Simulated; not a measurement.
# RhLa2Ga7, PBE: a self-consistent calculation at fixed positions

Program: an electronic-structure code (development build), plane waves with its own PAW datasets. The cell is a crystal's, with a point defect. It was generated, and needn't be a real material.

## Input

Lengths are in Å, energies in eV and positions fractional. Keys for the starting density, mixing and convergence are left out.

```yaml
crystal:
  lattice:
    - [4.117555, 4.6e-05, -0.025494]
    - [4.6e-05, 4.371798, -0.027484]
    - [-0.066987, -0.072214, 11.321577]
  atoms:
    - { symbol: Rh, position: [0.958389, 0.954139, 0.004613] }
    - { symbol: La, position: [0.999149, 0.946682, 0.295312] }
    - { symbol: La, position: [0.02819, 0.959859, 0.70234] }
    - { symbol: Ga, position: [0.511789, 0.997421, 0.511945] }
    - { symbol: Ga, position: [0.958594, 0.48812, 0.503682] }
    - { symbol: Ga, position: [0.936655, 0.491649, 0.132014] }
    - { symbol: Ga, position: [0.494696, 0.044895, 0.884192] }
    - { symbol: Ga, position: [0.046045, 0.533887, 0.877641] }
    - { symbol: Ga, position: [0.470333, 0.519401, 0.286847] }
    - { symbol: Ga, position: [0.474094, 0.474573, 0.704524] }
kpoints:
  mp_grid: { grid: [5, 4, 2], shift: [0.5, 0.5, 0.0] }
magnetization:
  spin_polarized: false
scf:
  occupations: { method: fermi_dirac }
  lower_state_search: "off"
hamiltonian:
  pseudopotentials: { kind: paw }
  xc: pbe
basis:
  ecutwfc: 420
```

## Result

- Free energy: -45386.3156 eV per cell, -4538.6316 eV per atom (its zero depends on the PAW datasets)
- Energy extrapolated to zero smearing: -45386.2408 eV per cell
- Valence electrons: 130
- k-points at the start of the run: 20
- Spin: not polarised

Electrons near each atom are the smooth valence density's integral over a sphere (radii in Å: Rh 1.40, La 1.40, Ga 1.40). The spheres may overlap, only waves up to 11 Å⁻¹ are summed, and the values aren't ionic charges.

| Atom | Electrons |
|---|---|
| Rh 1 | 16.34 |
| La 2 | 8.45 |
| La 3 | 8.53 |
| Ga 4 | 11.94 |
| Ga 5 | 11.91 |
| Ga 6 | 12.14 |
| Ga 7 | 12.19 |
| Ga 8 | 12.20 |
| Ga 9 | 12.10 |
| Ga 10 | 12.11 |

Long-wave Fourier components of the smooth valence density, as its integral over the cell times exp(-iG·r), in electrons:

| h k l | d, Å | Re | Im |
|---|---|---|---|
| 0 0 1 | 11.320 | 5.95 | 8.37 |
| 0 0 2 | 5.660 | 4.96 | 7.03 |
| 0 1 0 | 4.372 | -6.40 | 5.48 |
| 1 0 0 | 4.117 | 13.3 | 2.91 |
| 0 1 -1 | 4.096 | 4.18 | -5.31 |
| 0 1 1 | 4.061 | 11.0 | 10.4 |
| 1 0 -1 | 3.885 | 14.3 | 9.31 |
| 1 0 1 | 3.854 | 26.1 | -6.31 |
| 0 0 3 | 3.773 | -5.20 | 12.7 |
| 0 1 -2 | 3.481 | 23.2 | -8.13 |
| 0 1 2 | 3.439 | 20.6 | 8.94 |
| 1 0 -2 | 3.349 | 11.3 | 17.2 |
| 1 0 2 | 3.311 | 24.5 | 1.44 |
| 1 -1 0 | 2.997 | -8.42 | -6.46 |

This state isn't known to be the ground state.
